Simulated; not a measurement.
# Ru4La2, a composed functional: a self-consistent calculation at fixed positions

Program: an electronic-structure code (development build), plane waves with its own PAW datasets. The cell is strained, with displaced atoms. It was generated, and needn't be a real material.

## Input

Lengths are in Å, energies in eV and positions fractional. Keys for the starting density, mixing and convergence are left out.

```yaml
crystal:
  lattice:
    - [-0.001158, 3.86106, 3.861456]
    - [3.860603, -0.000189, 3.860487]
    - [3.860959, 3.860448, -0.000545]
  atoms:
    - { symbol: Ru, position: [0.621684, 0.638632, 0.617058] }
    - { symbol: Ru, position: [0.135807, 0.608987, 0.615978] }
    - { symbol: Ru, position: [0.620891, 0.604731, 0.131056] }
    - { symbol: Ru, position: [0.621404, 0.1515, 0.614666] }
    - { symbol: La, position: [0.999454, 0.001795, 0.008198] }
    - { symbol: La, position: [0.251482, 0.263866, 0.2509] }
kpoints:
  mp_grid: { grid: [2, 2, 2], shift: [0, 0, 0] }
magnetization:
  spin_polarized: false
scf:
  occupations: { method: gaussian, width: 0.0159 }
hamiltonian:
  pseudopotentials: { kind: paw }
  xc:
    exchange: pbe
    correlation: pbe
    exx: { coeff: 0.187, omega: 0.201 }
basis:
  ecutwfc: 420
```

## Result

The hybrid ran on the mesh above. Its free energy and density were then corrected to a 4×4×4 mesh, by adding the change that a PBE run showed between the two meshes.

- Free energy: -36026.7524 eV per cell, -6004.4587 eV per atom (its zero depends on the PAW datasets)
- Valence electrons: 86
- k-points at the start of the run: 8
- Spin: not polarised

Electrons near each atom are the smooth valence density's integral over a sphere (radii in Å: Ru 1.40, La 1.40). The spheres may overlap, only waves up to 11 Å⁻¹ are summed, and the values aren't ionic charges.

| Atom | Electrons |
|---|---|
| Ru 1 | 15.18 |
| Ru 2 | 15.21 |
| Ru 3 | 15.22 |
| Ru 4 | 15.22 |
| La 5 | 8.34 |
| La 6 | 8.36 |

Long-wave Fourier components of the smooth valence density, as its integral over the cell times exp(-iG·r), in electrons:

| h k l | d, Å | Re | Im |
|---|---|---|---|
| 1 0 0 | 4.460 | -12.4 | 9.93 |
| 0 0 1 | 4.459 | -13.0 | 8.86 |
| 0 1 0 | 4.458 | -14.5 | 8.31 |
| 1 1 1 | 4.458 | -9.08 | -12.7 |
| 0 1 1 | 3.861 | 1.57 | 0.22 |
| 1 1 0 | 3.861 | 2.35 | 0.55 |
| 1 0 1 | 3.861 | 2.12 | -0.12 |
| 1 0 -1 | 2.731 | 6.53 | 0.08 |
| 1 -1 0 | 2.731 | 6.66 | 0.15 |
| 2 1 1 | 2.730 | 6.36 | -0.03 |
| 0 1 -1 | 2.730 | 6.74 | -0.34 |
| 1 1 2 | 2.730 | 6.37 | -0.53 |
| 1 2 1 | 2.730 | 6.31 | 5.98 |
| 1 -1 -1 | 2.329 | 13.4 | 11.4 |

This state isn't known to be the ground state.
